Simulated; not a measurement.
# Cd2V4O8, a composed functional: a self-consistent calculation at fixed positions

Program: an electronic-structure code (development build), plane waves with its own PAW datasets. The cell matches entry 9012330 of the Crystallography Open Database, at 0.985 times its volume per atom.

## Input

Lengths are in Å, energies in eV and positions fractional. Keys for the starting density, mixing and convergence are left out.

```yaml
crystal:
  lattice:
    - [0.0, 4.32586848, 4.32586848]
    - [4.32586848, 0.0, 4.32586848]
    - [4.32586848, 4.32586848, 0.0]
  atoms:
    - { symbol: Cd, position: [0.0, 0.0, 0.0] }
    - { symbol: Cd, position: [0.25, 0.25, 0.25] }
    - { symbol: V, position: [0.625, 0.625, 0.625] }
    - { symbol: V, position: [0.125, 0.625, 0.625] }
    - { symbol: V, position: [0.625, 0.625, 0.125] }
    - { symbol: V, position: [0.625, 0.125, 0.625] }
    - { symbol: O, position: [0.394, 0.394, 0.394] }
    - { symbol: O, position: [0.432, 0.856, 0.856] }
    - { symbol: O, position: [0.394, 0.394, 0.818] }
    - { symbol: O, position: [0.856, 0.432, 0.856] }
    - { symbol: O, position: [0.818, 0.394, 0.394] }
    - { symbol: O, position: [0.856, 0.856, 0.856] }
    - { symbol: O, position: [0.394, 0.818, 0.394] }
    - { symbol: O, position: [0.856, 0.856, 0.432] }
kpoints:
  mp_grid: { grid: [4, 4, 4], shift: [0.0, 0.0, 0.0] }
magnetization:
  spin_polarized: false
scf:
  occupations: { method: fermi_dirac, width: 0.0928 }
  lower_state_search: "off"
hamiltonian:
  pseudopotentials: { kind: paw }
  xc: { exchange: rpbe, correlation: pbe }
basis:
  ecutwfc: 420
```

## Result

- Free energy: -32750.6085 eV per cell, -2339.3292 eV per atom (its zero depends on the PAW datasets)
- Energy extrapolated to zero smearing: -32750.3404 eV per cell
- Valence electrons: 140
- k-points at the start of the run: 8
- Spin: not polarised

Electrons near each atom are the smooth valence density's integral over a sphere (radii in Å: Cd 1.40, V 1.40, O 0.95). The spheres may overlap, only waves up to 11 Å⁻¹ are summed, and the values aren't ionic charges.

| Atom | Electrons |
|---|---|
| Cd 1 | 18.88 |
| Cd 2 | 18.88 |
| V 3 | 12.87 |
| V 4 | 12.87 |
| V 5 | 12.87 |
| V 6 | 12.87 |
| O 7 | 5.75 |
| O 8 | 5.75 |
| O 9 | 5.75 |
| O 10 | 5.75 |
| O 11 | 5.75 |
| O 12 | 5.75 |
| O 13 | 5.75 |
| O 14 | 5.75 |

Long-wave Fourier components of the smooth valence density, as its integral over the cell times exp(-iG·r), in electrons:

| h k l | d, Å | Re | Im |
|---|---|---|---|
| 0 0 1 | 4.995 | -3.65 | 3.65 |
| 0 1 0 | 4.995 | -3.65 | 3.65 |
| 1 0 0 | 4.995 | -3.65 | 3.65 |
| 1 1 1 | 4.995 | -3.65 | -3.65 |
| 0 1 -1 | 3.059 | 29.3 | 0.00 |
| 1 0 -1 | 3.059 | 29.3 | 0.00 |
| 1 1 2 | 3.059 | 29.3 | 0.00 |
| 1 2 1 | 3.059 | 29.3 | 0.00 |
| 1 -1 0 | 3.059 | 29.3 | 0.00 |
| 2 1 1 | 3.059 | 29.3 | 0.00 |
| 1 1 -1 | 2.609 | 21.3 | -21.3 |
| 1 2 0 | 2.609 | 21.3 | 21.3 |
| 2 1 0 | 2.609 | 21.3 | 21.3 |
| 2 2 1 | 2.609 | 21.3 | -21.3 |

This state isn't known to be the ground state.
